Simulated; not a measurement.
# AsCa3, PBE: a self-consistent calculation at fixed positions

Program: an electronic-structure code (development build), plane waves with its own PAW datasets. The cell is a known structure type with other elements put in, at an estimated volume. It was generated, and needn't be a real material.

## Input

Lengths are in Å, energies in eV and positions fractional. Keys for the starting density, mixing and convergence are left out.

```yaml
crystal:
  lattice:
    - [4.775867, 0.0, 0.0]
    - [0.0, 4.775867, 0.0]
    - [0.0, 0.0, 4.775867]
  atoms:
    - { symbol: As, position: [0.0, 0.0, 0.0] }
    - { symbol: Ca, position: [0.0, 0.5, 0.5] }
    - { symbol: Ca, position: [0.5, 0.0, 0.5] }
    - { symbol: Ca, position: [0.5, 0.5, 0.0] }
kpoints:
  mp_grid: { grid: [4, 4, 4], shift: [0.5, 0.5, 0.5] }
magnetization:
  spin_polarized: false
scf:
  occupations: { method: fermi_dirac }
  lower_state_search: "off"
hamiltonian:
  pseudopotentials: { kind: paw }
  xc: pbe
basis:
  ecutwfc: 420
```

## Result

- Free energy: -10308.5113 eV per cell, -2577.1278 eV per atom (its zero depends on the PAW datasets)
- Energy extrapolated to zero smearing: -10308.4629 eV per cell
- Valence electrons: 45
- k-points at the start of the run: 4
- Spin: not polarised

Electrons near each atom are the smooth valence density's integral over a sphere (radii in Å: As 1.40, Ca 1.40). The spheres may overlap, only waves up to 11 Å⁻¹ are summed, and the values aren't ionic charges.

| Atom | Electrons |
|---|---|
| As 1 | 13.93 |
| Ca 2 | 8.50 |
| Ca 3 | 8.50 |
| Ca 4 | 8.50 |

Long-wave Fourier components of the smooth valence density, as its integral over the cell times exp(-iG·r), in electrons:

| h k l | d, Å | Re | Im |
|---|---|---|---|
| 0 0 1 | 4.776 | 5.02 | 0.00 |
| 0 1 0 | 4.776 | 5.02 | 0.00 |
| 1 0 0 | 4.776 | 5.02 | 0.00 |
| 0 1 1 | 3.377 | 4.88 | 0.00 |
| 0 1 -1 | 3.377 | 4.88 | 0.00 |
| 1 0 1 | 3.377 | 4.88 | 0.00 |
| 1 0 -1 | 3.377 | 4.88 | 0.00 |
| 1 1 0 | 3.377 | 4.88 | 0.00 |
| 1 -1 0 | 3.377 | 4.88 | 0.00 |
| 1 1 1 | 2.757 | 25.0 | 0.00 |
| 1 1 -1 | 2.757 | 25.0 | 0.00 |
| 1 -1 1 | 2.757 | 25.0 | 0.00 |
| 1 -1 -1 | 2.757 | 25.0 | 0.00 |
| 0 0 2 | 2.388 | 22.0 | 0.00 |

This state isn't known to be the ground state.
